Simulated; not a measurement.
# Si2Rh2Ce, PBE: a self-consistent calculation at fixed positions

Program: an electronic-structure code (development build), plane waves with its own PAW datasets. The cell is a known structure type with other elements put in, at an estimated volume. It was generated, and needn't be a real material.

## Input

Lengths are in Å, energies in eV and positions fractional. Keys for the starting density, mixing and convergence are left out.

```yaml
crystal:
  lattice:
    - [0.0, 4.099858, 0.0]
    - [4.099858, 0.0, 0.0]
    - [2.049929, 2.049929, -4.866994]
  atoms:
    - { symbol: Si, position: [0.371, 0.371, 0.258] }
    - { symbol: Si, position: [0.629, 0.629, 0.742] }
    - { symbol: Rh, position: [0.75, 0.25, 0.5] }
    - { symbol: Rh, position: [0.25, 0.75, 0.5] }
    - { symbol: Ce, position: [0.0, 0.0, 0.0] }
kpoints:
  mp_grid: { grid: [5, 5, 4], shift: [0.0, 0.0, 0.5] }
magnetization:
  spin_polarized: false
scf:
  occupations: { method: fermi_dirac }
  lower_state_search: "off"
hamiltonian:
  pseudopotentials: { kind: paw }
  xc: pbe
basis:
  ecutwfc: 420
```

## Result

- Free energy: -20658.1747 eV per cell, -4131.6349 eV per atom (its zero depends on the PAW datasets)
- Energy extrapolated to zero smearing: -20658.0637 eV per cell
- Valence electrons: 54
- k-points at the start of the run: 30
- Spin: not polarised

Electrons near each atom are the smooth valence density's integral over a sphere (radii in Å: Si 1.40, Rh 1.40, Ce 1.40). The spheres may overlap, only waves up to 11 Å⁻¹ are summed, and the values aren't ionic charges.

| Atom | Electrons |
|---|---|
| Si 1 | 3.97 |
| Si 2 | 3.97 |
| Rh 3 | 16.66 |
| Rh 4 | 16.66 |
| Ce 5 | 9.37 |

Long-wave Fourier components of the smooth valence density, as its integral over the cell times exp(-iG·r), in electrons:

| h k l | d, Å | Re | Im |
|---|---|---|---|
| 0 0 1 | 4.867 | -20.4 | 0.00 |
| 0 1 0 | 3.778 | 3.84 | 0.00 |
| 0 1 1 | 3.778 | 3.84 | 0.00 |
| 1 0 0 | 3.778 | 3.84 | 0.00 |
| 1 0 1 | 3.778 | 3.84 | 0.00 |
| 1 1 1 | 2.899 | -14.7 | 0.00 |
| 1 -1 0 | 2.899 | -14.7 | 0.00 |
| 0 1 2 | 2.544 | 4.16 | 0.00 |
| 0 1 -1 | 2.544 | 4.16 | 0.00 |
| 1 0 2 | 2.544 | 4.16 | 0.00 |
| 1 0 -1 | 2.544 | 4.16 | 0.00 |
| 1 1 0 | 2.491 | 20.8 | 0.00 |
| 1 1 2 | 2.491 | 20.8 | 0.00 |
| 1 -1 1 | 2.491 | 20.8 | 0.00 |

This state isn't known to be the ground state.
